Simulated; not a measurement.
# Li2O4ISm, a composed functional: a self-consistent calculation at fixed positions

Program: an electronic-structure code (development build), plane waves with its own PAW datasets. The cell is a known structure type with other elements put in, at an estimated volume. It was generated, and needn't be a real material.

## Input

Lengths are in Å, energies in eV and positions fractional. Keys for the starting density, mixing and convergence are left out.

```yaml
crystal:
  lattice:
    - [3.609781, 0.0, 0.0]
    - [0.0, 3.609781, 0.0]
    - [0.0, 0.0, 8.795535]
  atoms:
    - { symbol: Li, position: [0.5, 0.5, 0.7386] }
    - { symbol: Li, position: [0.5, 0.5, 0.2614] }
    - { symbol: O, position: [0.5, 0.0, 0.855] }
    - { symbol: O, position: [0.0, 0.5, 0.855] }
    - { symbol: O, position: [0.5, 0.0, 0.145] }
    - { symbol: O, position: [0.0, 0.5, 0.145] }
    - { symbol: I, position: [0.0, 0.0, 0.5] }
    - { symbol: Sm, position: [0.0, 0.0, 0.0] }
kpoints:
  mp_grid: { grid: [5, 5, 2], shift: [0.5, 0.5, 0.0] }
magnetization:
  spin_polarized: false
scf:
  occupations: { method: fermi_dirac }
  lower_state_search: "off"
hamiltonian:
  pseudopotentials: { kind: paw }
  xc: { exchange: b88, correlation: lyp }
basis:
  ecutwfc: 420
```

## Result

- Free energy: -18482.0787 eV per cell, -2310.2598 eV per atom (its zero depends on the PAW datasets)
- Energy extrapolated to zero smearing: -18481.8356 eV per cell
- Valence electrons: 63
- k-points at the start of the run: 12
- Spin: not polarised

Electrons near each atom are the smooth valence density's integral over a sphere (radii in Å: Li 1.40, O 0.95, I 1.40, Sm 1.40). The spheres may overlap, only waves up to 11 Å⁻¹ are summed, and the values aren't ionic charges.

| Atom | Electrons |
|---|---|
| Li 1 | 3.05 |
| Li 2 | 3.05 |
| O 3 | 5.57 |
| O 4 | 5.57 |
| O 5 | 5.57 |
| O 6 | 5.57 |
| I 7 | 15.04 |
| Sm 8 | 14.14 |

Long-wave Fourier components of the smooth valence density, as its integral over the cell times exp(-iG·r), in electrons:

| h k l | d, Å | Re | Im |
|---|---|---|---|
| 0 0 1 | 8.796 | 12.7 | 0.00 |
| 0 0 2 | 4.398 | 14.7 | 0.00 |
| 0 1 0 | 3.610 | 17.7 | 0.00 |
| 1 0 0 | 3.610 | 17.7 | 0.00 |
| 0 1 1 | 3.340 | -1.36 | 0.00 |
| 0 1 -1 | 3.340 | -1.36 | 0.00 |
| 1 0 1 | 3.340 | -1.36 | 0.00 |
| 1 0 -1 | 3.340 | -1.36 | 0.00 |
| 0 0 3 | 2.932 | -17.0 | 0.00 |
| 0 1 2 | 2.790 | 21.0 | 0.00 |
| 0 1 -2 | 2.790 | 21.0 | 0.00 |
| 1 0 2 | 2.790 | 21.0 | 0.00 |
| 1 0 -2 | 2.790 | 21.0 | 0.00 |
| 1 1 0 | 2.553 | 3.37 | 0.00 |

This state isn't known to be the ground state.
